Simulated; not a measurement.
# SnCoS4Cu2, PBE: a self-consistent calculation at fixed positions

Program: an electronic-structure code (development build), plane waves with its own PAW datasets. The cell is strained, with displaced atoms. It was generated, and needn't be a real material.

## Input

Lengths are in Å, energies in eV and positions fractional. Keys for the starting density, mixing and convergence are left out.

```yaml
crystal:
  lattice:
    - [0.00011, 5.273321, -0.000389]
    - [5.273618, 0.00011, 0.000241]
    - [2.636623, 2.637104, -5.271952]
  atoms:
    - { symbol: Sn, position: [0.473558, 0.476869, 0.003462] }
    - { symbol: Co, position: [0.967056, 0.947118, 0.979293] }
    - { symbol: S, position: [0.40748, 0.407407, 0.712637] }
    - { symbol: S, position: [0.639026, 0.133937, 0.214416] }
    - { symbol: S, position: [0.880836, 0.8851, 0.759858] }
    - { symbol: S, position: [0.125271, 0.638376, 0.248979] }
    - { symbol: Cu, position: [0.759045, 0.260184, 0.511237] }
    - { symbol: Cu, position: [0.213745, 0.758868, 0.496794] }
kpoints:
  mp_grid: { grid: [4, 4, 4], shift: [0.0, 0.0, 0.5] }
magnetization:
  spin_polarized: false
scf:
  occupations: { method: fermi_dirac }
  lower_state_search: "off"
hamiltonian:
  pseudopotentials: { kind: paw }
  xc: pbe
basis:
  ecutwfc: 420
```

## Result

- Free energy: -28008.2293 eV per cell, -3501.0287 eV per atom (its zero depends on the PAW datasets)
- Energy extrapolated to zero smearing: -28008.1073 eV per cell
- Valence electrons: 93
- k-points at the start of the run: 32
- Spin: not polarised

Electrons near each atom are the smooth valence density's integral over a sphere (radii in Å: Sn 1.40, Co 1.39, S 1.32, Cu 1.40). The spheres may overlap, only waves up to 11 Å⁻¹ are summed, and the values aren't ionic charges.

| Atom | Electrons |
|---|---|
| Sn 1 | 12.78 |
| Co 2 | 17.25 |
| S 3 | 5.61 |
| S 4 | 5.54 |
| S 5 | 6.19 |
| S 6 | 5.63 |
| Cu 7 | 18.78 |
| Cu 8 | 18.81 |

Long-wave Fourier components of the smooth valence density, as its integral over the cell times exp(-iG·r), in electrons:

| h k l | d, Å | Re | Im |
|---|---|---|---|
| 0 0 1 | 5.272 | -7.73 | 2.62 |
| 0 1 0 | 4.717 | 2.96 | 3.85 |
| 1 0 1 | 4.717 | -2.90 | 3.78 |
| 0 1 1 | 4.716 | 5.57 | 4.91 |
| 1 0 0 | 4.716 | 8.48 | 2.54 |
| 1 1 1 | 3.729 | -11.1 | 12.5 |
| 1 -1 0 | 3.729 | -7.82 | -6.17 |
| 1 -1 1 | 3.045 | 48.2 | 14.2 |
| 1 1 2 | 3.044 | 45.3 | 0.05 |
| 1 1 0 | 3.044 | 49.5 | 20.2 |
| 1 -1 -1 | 3.044 | 48.3 | -8.56 |
| 1 0 2 | 2.925 | 9.67 | 6.41 |
| 0 1 -1 | 2.925 | 4.34 | 1.40 |
| 0 1 2 | 2.925 | -1.72 | 6.37 |

This state isn't known to be the ground state.
